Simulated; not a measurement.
# GeHgCl3, PBE: a self-consistent calculation at fixed positions

Program: an electronic-structure code (development build), plane waves with its own PAW datasets. The cell is disordered. It was generated, and needn't be a real material.

## Input

Lengths are in Å, energies in eV and positions fractional. Keys for the starting density, mixing and convergence are left out.

```yaml
crystal:
  lattice:
    - [6.818538, 0.965396, -0.51783]
    - [0.725196, 4.286192, 0.156182]
    - [-0.341614, -0.929038, 4.962229]
  atoms:
    - { symbol: Ge, position: [0.479449, 0.601023, 0.324719] }
    - { symbol: Hg, position: [0.154258, 0.747421, 0.771191] }
    - { symbol: Cl, position: [0.79377, 0.398304, 0.817579] }
    - { symbol: Cl, position: [0.805774, 0.947407, 0.233709] }
    - { symbol: Cl, position: [0.140753, 0.245504, 0.274963] }
kpoints:
  mp_grid: { grid: [3, 5, 4], shift: [0.0, 0.5, 0.5] }
magnetization:
  spin_polarized: false
scf:
  occupations: { method: fermi_dirac }
  lower_state_search: "off"
hamiltonian:
  pseudopotentials: { kind: paw }
  xc: pbe
basis:
  ecutwfc: 420
```

## Result

- Free energy: -21346.8775 eV per cell, -4269.3755 eV per atom (its zero depends on the PAW datasets)
- Energy extrapolated to zero smearing: -21346.8197 eV per cell
- Valence electrons: 55
- k-points at the start of the run: 30
- Spin: not polarised

Electrons near each atom are the smooth valence density's integral over a sphere (radii in Å: Ge 1.40, Hg 1.40, Cl 1.28). The spheres may overlap, only waves up to 11 Å⁻¹ are summed, and the values aren't ionic charges.

| Atom | Electrons |
|---|---|
| Ge 1 | 12.09 |
| Hg 2 | 18.36 |
| Cl 3 | 6.04 |
| Cl 4 | 6.04 |
| Cl 5 | 6.06 |

Long-wave Fourier components of the smooth valence density, as its integral over the cell times exp(-iG·r), in electrons:

| h k l | d, Å | Re | Im |
|---|---|---|---|
| 1 0 0 | 6.536 | 5.34 | -9.40 |
| 0 0 1 | 4.957 | -1.12 | 0.19 |
| 1 0 -1 | 4.214 | -1.57 | -12.9 |
| 0 1 0 | 4.123 | -8.23 | 15.6 |
| 1 1 0 | 4.036 | 20.0 | 0.70 |
| 1 0 1 | 3.730 | 13.4 | 15.9 |
| 1 1 -1 | 3.468 | 5.94 | -5.15 |
| 0 1 -1 | 3.364 | 11.4 | -1.18 |
| 2 0 0 | 3.268 | -2.55 | -9.20 |
| 1 -1 0 | 3.115 | -1.49 | 2.47 |
| 0 1 1 | 3.006 | -5.19 | -0.47 |
| 2 1 0 | 3.005 | -0.37 | 1.28 |
| 2 0 -1 | 2.902 | -16.6 | 10.6 |
| 1 1 1 | 2.875 | -8.44 | 8.39 |

This state isn't known to be the ground state.
